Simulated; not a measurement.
# Ru5Na, r2SCAN: a self-consistent calculation at fixed positions

Program: an electronic-structure code (development build), plane waves with its own PAW datasets. The cell is a known structure type with other elements put in, at an estimated volume. It was generated, and needn't be a real material.

## Input

Lengths are in Å, energies in eV and positions fractional. Keys for the starting density, mixing and convergence are left out.

```yaml
crystal:
  lattice:
    - [5.074792, 0.0, 0.0]
    - [-2.537396, 4.394899, 0.0]
    - [0.0, 0.0, 3.914371]
  atoms:
    - { symbol: Ru, position: [0.3333, 0.6667, 0.0] }
    - { symbol: Ru, position: [0.6666, 0.3333, 0.0] }
    - { symbol: Na, position: [0.0, 0.0, 0.0] }
    - { symbol: Ru, position: [0.5, 0.0, 0.5] }
    - { symbol: Ru, position: [0.5, 0.5, 0.5] }
    - { symbol: Ru, position: [0.0, 0.5, 0.5] }
kpoints:
  mp_grid: { grid: [4, 4, 5], shift: [0.0, 0.0, 0.5] }
magnetization:
  spin_polarized: false
scf:
  occupations: { method: fermi_dirac, width: 0.0494 }
  lower_state_search: "off"
hamiltonian:
  pseudopotentials: { kind: paw }
  xc: r2scan
basis:
  ecutwfc: 500
```

## Result

- Free energy: -30936.4878 eV per cell, -5156.0813 eV per atom (its zero depends on the PAW datasets)
- Energy extrapolated to zero smearing: -30936.4398 eV per cell
- Valence electrons: 89
- k-points at the start of the run: 21
- Spin: not polarised

Electrons near each atom are the smooth valence density's integral over a sphere (radii in Å: Ru 1.40, Na 1.40). The spheres may overlap, only waves up to 11 Å⁻¹ are summed, and the values aren't ionic charges.

| Atom | Electrons |
|---|---|
| Ru 1 | 15.72 |
| Ru 2 | 15.72 |
| Na 3 | 8.53 |
| Ru 4 | 15.79 |
| Ru 5 | 15.79 |
| Ru 6 | 15.79 |

Long-wave Fourier components of the smooth valence density, as its integral over the cell times exp(-iG·r), in electrons:

| h k l | d, Å | Re | Im |
|---|---|---|---|
| 0 1 0 | 4.395 | -17.2 | 0.00 |
| 1 0 0 | 4.395 | -17.2 | 0.00 |
| 1 -1 0 | 4.395 | -17.2 | 0.00 |
| 0 0 1 | 3.914 | -4.43 | 0.00 |
| 0 1 1 | 2.923 | 6.56 | 0.00 |
| 0 1 -1 | 2.923 | 6.56 | 0.00 |
| 1 0 1 | 2.923 | 6.55 | 0.00 |
| 1 0 -1 | 2.923 | 6.55 | 0.00 |
| 1 -1 1 | 2.923 | 6.55 | 0.00 |
| 1 -1 -1 | 2.923 | 6.55 | 0.00 |
| 1 1 0 | 2.537 | 14.2 | 0.01 |
| 1 -2 0 | 2.537 | 14.2 | 0.01 |
| 2 -1 0 | 2.537 | 14.2 | 0.01 |
| 0 2 0 | 2.197 | 19.1 | 0.00 |

This state isn't known to be the ground state.
